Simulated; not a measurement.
# Ti2Si4Cl4, PBE +U: a self-consistent calculation at fixed positions

Program: an electronic-structure code (development build), plane waves with its own PAW datasets. The cell is a known structure type with other elements put in, at an estimated volume. It was generated, and needn't be a real material.

## Input

Lengths are in Å, energies in eV and positions fractional. Keys for the starting density, mixing and convergence are left out.

```yaml
crystal:
  lattice:
    - [4.11188844, 4.16757715, -3.98144823]
    - [4.11188844, -4.16757715, 0.0]
    - [4.11188844, 4.16757715, 3.98144823]
  atoms:
    - { symbol: Ti, position: [0.0, 0.0, 0.0], spin: 1.0 }
    - { symbol: Ti, position: [0.5, 0.0, 0.5], spin: 1.0 }
    - { symbol: Si, position: [0.125, 0.75, 0.125], spin: 0.0 }
    - { symbol: Si, position: [0.625, 0.75, 0.625], spin: 0.0 }
    - { symbol: Si, position: [0.375, 0.25, 0.375], spin: 0.0 }
    - { symbol: Si, position: [0.875, 0.25, 0.875], spin: 0.0 }
    - { symbol: Cl, position: [0.363, 0.226, 0.863], spin: 0.0 }
    - { symbol: Cl, position: [0.863, 0.226, 0.363], spin: 0.0 }
    - { symbol: Cl, position: [0.137, 0.774, 0.637], spin: 0.0 }
    - { symbol: Cl, position: [0.637, 0.774, 0.137], spin: 0.0 }
kpoints:
  mp_grid: { grid: [3, 3, 3], shift: [0.0, 0.0, 0.0] }
magnetization:
  spin_polarized: true
scf:
  occupations: { method: fermi_dirac }
hamiltonian:
  pseudopotentials: { kind: paw }
  xc: pbe
  hubbard:
    projectors: all-electron-ortho-atomic
    sites:
      - { species: Ti, l: d, u_eff: 1.94 }
      - { species: Cl, l: p, u_eff: 0.0 }
    v: [{ species: [Ti, Cl], l: [d, p], v: 0.69, r_cut: 3.268 }]
basis:
  ecutwfc: 420
```

## Result

- Free energy: -11851.1107 eV per cell, -1185.1111 eV per atom (its zero depends on the PAW datasets)
- Energy extrapolated to zero smearing: -11851.0132 eV per cell
- Valence electrons: 68
- k-points at the start of the run: 10
- Spin: collinear
- Total spin moment of the cell: about 0.4 μB

Electrons near each atom are the smooth valence density's integral over a sphere (radii in Å: Ti 1.40, Si 1.40, Cl 1.28). The spheres may overlap, only waves up to 11 Å⁻¹ are summed, and the values aren't ionic charges. The spin moments are the program's own, from other spheres that don't overlap.

| Atom | Electrons | Spin moment, μB |
|---|---|---|
| Ti 1 | 11.35 | 0.12 |
| Ti 2 | 11.35 | 0.12 |
| Si 3 | 3.08 | 0.00 |
| Si 4 | 3.08 | 0.00 |
| Si 5 | 3.08 | 0.00 |
| Si 6 | 3.08 | 0.00 |
| Cl 7 | 6.14 | 0.01 |
| Cl 8 | 6.14 | 0.01 |
| Cl 9 | 6.14 | 0.01 |
| Cl 10 | 6.14 | 0.01 |

Long-wave Fourier components of the smooth valence density, as its integral over the cell times exp(-iG·r), in electrons:

| h k l | d, Å | Re | Im |
|---|---|---|---|
| 0 1 0 | 5.854 | 24.1 | 0.00 |
| 1 0 1 | 5.854 | 24.1 | 0.00 |
| 1 -1 1 | 4.168 | 29.5 | 0.00 |
| 1 1 1 | 4.112 | 7.09 | 0.00 |
| 1 0 -1 | 3.981 | 5.91 | 0.00 |
| 1 1 -1 | 3.292 | 13.6 | 0.00 |
| 1 -1 -1 | 3.292 | 13.6 | 0.00 |
| 0 0 2 | 3.292 | 13.6 | 0.00 |
| 2 0 0 | 3.292 | 13.6 | 0.00 |
| 0 2 0 | 2.927 | -2.08 | 0.00 |
| 2 0 2 | 2.927 | -2.07 | 0.00 |
| 0 1 -2 | 2.879 | -2.48 | 0.00 |
| 2 -1 0 | 2.879 | -2.48 | 0.00 |
| 0 1 2 | 2.860 | 30.7 | 0.00 |

This state isn't known to be the ground state.
